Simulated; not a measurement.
# O4K2Rh2, r2SCAN: a self-consistent calculation at fixed positions

Program: an electronic-structure code (development build), plane waves with its own PAW datasets. The cell is a known structure type with other elements put in, at an estimated volume. It was generated, and needn't be a real material.

## Input

Lengths are in Å, energies in eV and positions fractional. Keys for the starting density, mixing and convergence are left out.

```yaml
crystal:
  lattice:
    - [3.88692645, 0.0, 0.0]
    - [0.0, 3.88692645, 0.0]
    - [0.0, 0.0, 8.06555104]
  atoms:
    - { symbol: O, position: [0.75, 0.25, 0.0] }
    - { symbol: O, position: [0.25, 0.75, 0.0] }
    - { symbol: K, position: [0.25, 0.25, 0.6598] }
    - { symbol: K, position: [0.75, 0.75, 0.3402] }
    - { symbol: Rh, position: [0.25, 0.25, 0.0768] }
    - { symbol: Rh, position: [0.75, 0.75, 0.9232] }
    - { symbol: O, position: [0.25, 0.25, 0.3188] }
    - { symbol: O, position: [0.75, 0.75, 0.6812] }
kpoints:
  mp_grid: { grid: [5, 5, 3], shift: [0.0, 0.0, 0.5] }
magnetization:
  spin_polarized: false
scf:
  occupations: { method: fermi_dirac }
  lower_state_search: "off"
hamiltonian:
  pseudopotentials: { kind: paw }
  xc: r2scan
basis:
  ecutwfc: 500
```

## Result

- Free energy: -18185.5860 eV per cell, -2273.1982 eV per atom (its zero depends on the PAW datasets)
- Energy extrapolated to zero smearing: -18185.4863 eV per cell
- Valence electrons: 76
- k-points at the start of the run: 12
- Spin: not polarised

Electrons near each atom are the smooth valence density's integral over a sphere (radii in Å: O 0.95, K 1.40, Rh 1.40). The spheres may overlap, only waves up to 11 Å⁻¹ are summed, and the values aren't ionic charges.

| Atom | Electrons |
|---|---|
| O 1 | 5.74 |
| O 2 | 5.74 |
| K 3 | 7.88 |
| K 4 | 7.88 |
| Rh 5 | 16.63 |
| Rh 6 | 16.63 |
| O 7 | 5.58 |
| O 8 | 5.58 |

Long-wave Fourier components of the smooth valence density, as the integral over the cell of the density times exp(-iG·r), in electrons:

| h k l | d, Å | Re | Im |
|---|---|---|---|
| 0 0 1 | 8.066 | 25.7 | 0.00 |
| 0 0 2 | 4.033 | 12.5 | 0.00 |
| 0 1 1 | 3.502 | -10.4 | 0.00 |
| 0 1 -1 | 3.502 | 10.4 | 0.00 |
| 1 0 1 | 3.502 | -10.4 | 0.00 |
| 1 0 -1 | 3.502 | 10.4 | 0.00 |
| 0 1 2 | 2.799 | -18.5 | 0.00 |
| 0 1 -2 | 2.799 | 18.5 | 0.00 |
| 1 0 2 | 2.799 | -18.5 | 0.00 |
| 1 0 -2 | 2.799 | 18.5 | 0.00 |
| 1 1 0 | 2.748 | -29.0 | 0.00 |
| 1 -1 0 | 2.748 | 29.0 | 0.00 |
| 0 0 3 | 2.688 | 28.0 | 0.00 |
| 1 1 1 | 2.602 | -0.48 | 0.00 |

This state isn't known to be the ground state.
